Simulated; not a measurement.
# HoF3, PBE with spin-orbit coupling: a self-consistent calculation at fixed positions

Program: an electronic-structure code (development build), plane waves with its own PAW datasets. The cell is a known structure type with other elements put in, then strained and with its atoms displaced. It was generated, and needn't be a real material.

## Input

Lengths are in Å, energies in eV and positions fractional. Keys for the starting density, mixing and convergence are left out.

```yaml
crystal:
  lattice:
    - [4.188178, 0.003541, 0.008858]
    - [0.003541, 4.194093, 0.001593]
    - [0.008858, 0.001593, 4.196925]
  atoms:
    - { symbol: Ho, position: [0.005606, 0.975689, 0.991965], spin: 4, spin_axis: [0.00211, 0.00038, 1.0] }
    - { symbol: F, position: [0.501359, 0.974509, 0.018735] }
    - { symbol: F, position: [0.995656, 0.506638, 0.006078] }
    - { symbol: F, position: [0.002664, 0.01074, 0.523112] }
kpoints:
  mp_grid: { grid: [4, 4, 4], shift: [0.0, 0.0, 0.0] }
magnetization:
  noncollinear: true
  spin_orbit: true
scf:
  occupations: { method: fermi_dirac }
hamiltonian:
  pseudopotentials: { kind: paw_fr }
  xc: pbe
basis:
  ecutwfc: 420
```

## Result

- Free energy: -13764.2257 eV per cell, -3441.0564 eV per atom (its zero depends on the PAW datasets)
- Energy extrapolated to zero smearing: -13764.2214 eV per cell
- Valence electrons: 42
- k-points at the start of the run: 64
- Spin: spinor wavefunctions
- Total spin moment of the cell: about (2.1, -2.2, 2.2) μB

Electrons near each atom are the smooth valence density's integral over a sphere (radii in Å: Ho 1.40, F 0.96). The spheres may overlap, only waves up to 11 Å⁻¹ are summed, and the values aren't ionic charges. The spin moments are the program's own, under a smooth weight round each atom that overlaps its neighbours', so an atom can show some of a neighbour's spin and they needn't add up to the total.

| Atom | Electrons | Spin moment (x, y, z), μB |
|---|---|---|
| Ho 1 | 19.37 | 2.05, -2.11, 2.09 |
| F 2 | 6.78 | 0.09, -0.09, 0.09 |
| F 3 | 6.80 | 0.10, -0.11, 0.11 |
| F 4 | 6.79 | 0.10, -0.10, 0.10 |

Long-wave Fourier components of the smooth valence density, as its integral over the cell times exp(-iG·r), in electrons:

| h k l | d, Å | Re | Im |
|---|---|---|---|
| 0 0 1 | 4.197 | 22.4 | 0.74 |
| 0 1 0 | 4.194 | 22.1 | 3.28 |
| 1 0 0 | 4.188 | 22.3 | -0.44 |
| 1 0 1 | 2.971 | 8.00 | 1.73 |
| 0 1 1 | 2.968 | 7.75 | 4.55 |
| 1 1 0 | 2.966 | 7.83 | 0.35 |
| 0 1 -1 | 2.966 | 7.61 | 2.47 |
| 1 -1 0 | 2.961 | 7.72 | -1.68 |
| 1 0 -1 | 2.958 | 7.88 | -2.10 |
| 1 1 1 | 2.426 | -3.00 | 3.10 |
| 1 -1 1 | 2.422 | -2.86 | 0.10 |
| 1 1 -1 | 2.418 | -2.82 | -0.92 |
| 1 -1 -1 | 2.417 | -3.16 | -3.90 |
| 0 0 2 | 2.098 | 22.3 | -1.55 |

This state isn't known to be the ground state. An open f shell has many self-consistent states, and a run often ends in a higher one.
